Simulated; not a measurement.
# Na2MgC2O6, r2SCAN: a self-consistent calculation at fixed positions

Program: an electronic-structure code (development build), plane waves with its own PAW datasets. The cell is strained, with displaced atoms. It was generated, and needn't be a real material.

## Input

Lengths are in Å, energies in eV and positions fractional. Keys for the starting density, mixing and convergence are left out.

```yaml
crystal:
  lattice:
    - [2.57516, 4.175985, -0.089122]
    - [-2.436001, 4.095641, -0.037144]
    - [-0.103913, -2.837887, 5.439872]
  atoms:
    - { symbol: Na, position: [0.168398, 0.242776, 0.626483] }
    - { symbol: Na, position: [0.787315, 0.789327, 0.39476] }
    - { symbol: Mg, position: [0.003997, 0.99937, 0.999603] }
    - { symbol: C, position: [0.578481, 0.600308, 0.787744] }
    - { symbol: C, position: [0.399919, 0.420553, 0.222466] }
    - { symbol: O, position: [0.782476, 0.319745, 0.756826] }
    - { symbol: O, position: [0.672411, 0.801237, 0.7653] }
    - { symbol: O, position: [0.285415, 0.691578, 0.768968] }
    - { symbol: O, position: [0.185021, 0.685907, 0.207697] }
    - { symbol: O, position: [0.349945, 0.209658, 0.211492] }
    - { symbol: O, position: [0.689566, 0.329242, 0.226775] }
kpoints:
  mp_grid: { grid: [4, 5, 4], shift: [0.0, 0.0, 0.0] }
magnetization:
  spin_polarized: false
scf:
  occupations: { method: tetrahedron }
  lower_state_search: "off"
hamiltonian:
  pseudopotentials: { kind: paw }
  xc: r2scan
basis:
  ecutwfc: 500
```

## Result

- Free energy: -8822.6178 eV per cell, -802.0562 eV per atom (its zero depends on the PAW datasets)
- Valence electrons: 72
- k-points at the start of the run: 42
- Spin: not polarised

Electrons near each atom are the smooth valence density's integral over a sphere (radii in Å: Na 1.40, Mg 1.40, C 1.06, O 0.95). The spheres may overlap, only waves up to 11 Å⁻¹ are summed, and the values aren't ionic charges.

| Atom | Electrons |
|---|---|
| Na 1 | 8.42 |
| Na 2 | 8.39 |
| Mg 3 | 9.66 |
| C 4 | 6.15 |
| C 5 | 7.18 |
| O 6 | 6.09 |
| O 7 | 6.02 |
| O 8 | 6.07 |
| O 9 | 6.14 |
| O 10 | 6.36 |
| O 11 | 6.08 |

Long-wave Fourier components of the smooth valence density, as the integral over the cell of the density times exp(-iG·r), in electrons:

| h k l | d, Å | Re | Im |
|---|---|---|---|
| 0 0 1 | 5.395 | 3.14 | 1.08 |
| 1 0 0 | 4.163 | 3.42 | 0.81 |
| 0 1 0 | 4.088 | 0.06 | 0.35 |
| 1 1 -1 | 4.033 | 1.25 | 1.21 |
| 1 0 -1 | 3.883 | 4.46 | -4.57 |
| 0 1 -1 | 3.741 | 7.23 | -0.20 |
| 1 1 0 | 3.637 | 5.00 | 1.16 |
| 1 1 -2 | 2.935 | 0.11 | -0.10 |
| 0 1 1 | 2.925 | 2.48 | -0.03 |
| 1 0 1 | 2.914 | 0.95 | -0.91 |
| 0 0 2 | 2.697 | -19.0 | -3.15 |
| 1 0 -2 | 2.638 | 28.5 | 2.15 |
| 0 1 -2 | 2.567 | 28.8 | -0.34 |
| 1 1 1 | 2.512 | 28.5 | 0.66 |

This state isn't known to be the ground state.
